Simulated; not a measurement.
# Cu2F2Cl2, PBEsol with spin-orbit coupling: a self-consistent calculation at fixed positions

Program: an electronic-structure code (development build), plane waves with its own PAW datasets. The cell is a known structure type with other elements put in, at an estimated volume. It was generated, and needn't be a real material.

## Input

Lengths are in Å, energies in eV and positions fractional. Keys for the starting density, mixing and convergence are left out.

```yaml
crystal:
  lattice:
    - [3.91974922, 0.0, 0.0]
    - [0.0, 3.44937915, 0.0]
    - [0.0, 0.0, 7.99628813]
  atoms:
    - { symbol: Cu, position: [0.0, 0.5, 0.097], spin: 1, spin_axis: [-0.86831, 0.14792, 0.47345] }
    - { symbol: Cu, position: [0.5, 0.0, 0.903], spin: 1, spin_axis: [-0.86831, 0.14792, 0.47345] }
    - { symbol: F, position: [0.0, 0.0, 0.917] }
    - { symbol: F, position: [0.5, 0.5, 0.083] }
    - { symbol: Cl, position: [0.0, 0.0, 0.305] }
    - { symbol: Cl, position: [0.5, 0.5, 0.695] }
kpoints:
  mp_grid: { grid: [5, 5, 3], shift: [0.0, 0.5, 0.5] }
magnetization:
  noncollinear: true
  spin_orbit: true
scf:
  occupations: { method: fermi_dirac }
hamiltonian:
  pseudopotentials: { kind: paw_fr }
  xc: pbesol
basis:
  ecutwfc: 420
```

## Result

- Free energy: -16899.9591 eV per cell, -2816.6599 eV per atom (its zero depends on the PAW datasets)
- Energy extrapolated to zero smearing: -16899.8860 eV per cell
- Valence electrons: 66
- k-points at the start of the run: 38
- Spin: spinor wavefunctions
- Total spin moment of the cell: about (-1.9, 0.1, -0.1) μB

Electrons near each atom are the smooth valence density's integral over a sphere (radii in Å: Cu 1.40, F 0.96, Cl 1.28). The spheres may overlap, only waves up to 11 Å⁻¹ are summed, and the values aren't ionic charges. The spin moments are the program's own, under a smooth weight round each atom that overlaps its neighbours', so an atom can show some of a neighbour's spin and they needn't add up to the total.

| Atom | Electrons | Spin moment (x, y, z), μB |
|---|---|---|
| Cu 1 | 18.55 | -0.55, 0.01, -0.02 |
| Cu 2 | 18.55 | -0.55, 0.01, -0.02 |
| F 3 | 6.69 | -0.14, 0.00, -0.01 |
| F 4 | 6.69 | -0.14, 0.00, -0.01 |
| Cl 5 | 6.11 | -0.24, 0.01, -0.01 |
| Cl 6 | 6.11 | -0.24, 0.01, -0.01 |

Long-wave Fourier components of the smooth valence density, as its integral over the cell times exp(-iG·r), in electrons:

| h k l | d, Å | Re | Im |
|---|---|---|---|
| 0 0 1 | 7.996 | 37.0 | 0.00 |
| 0 0 2 | 3.998 | 9.67 | 0.00 |
| 1 0 1 | 3.520 | 0.00 | -19.6 |
| 1 0 -1 | 3.520 | 0.00 | 19.6 |
| 0 1 1 | 3.167 | 0.00 | 15.3 |
| 0 1 -1 | 3.167 | 0.00 | -15.3 |
| 1 0 2 | 2.799 | 0.00 | -13.5 |
| 1 0 -2 | 2.799 | 0.00 | 13.5 |
| 0 0 3 | 2.665 | -2.12 | 0.00 |
| 0 1 2 | 2.612 | 0.00 | 37.5 |
| 0 1 -2 | 2.612 | 0.00 | -37.5 |
| 1 1 0 | 2.590 | -11.6 | 0.00 |
| 1 -1 0 | 2.590 | -11.6 | 0.00 |
| 1 1 1 | 2.463 | -14.8 | 0.00 |

This state isn't known to be the ground state.
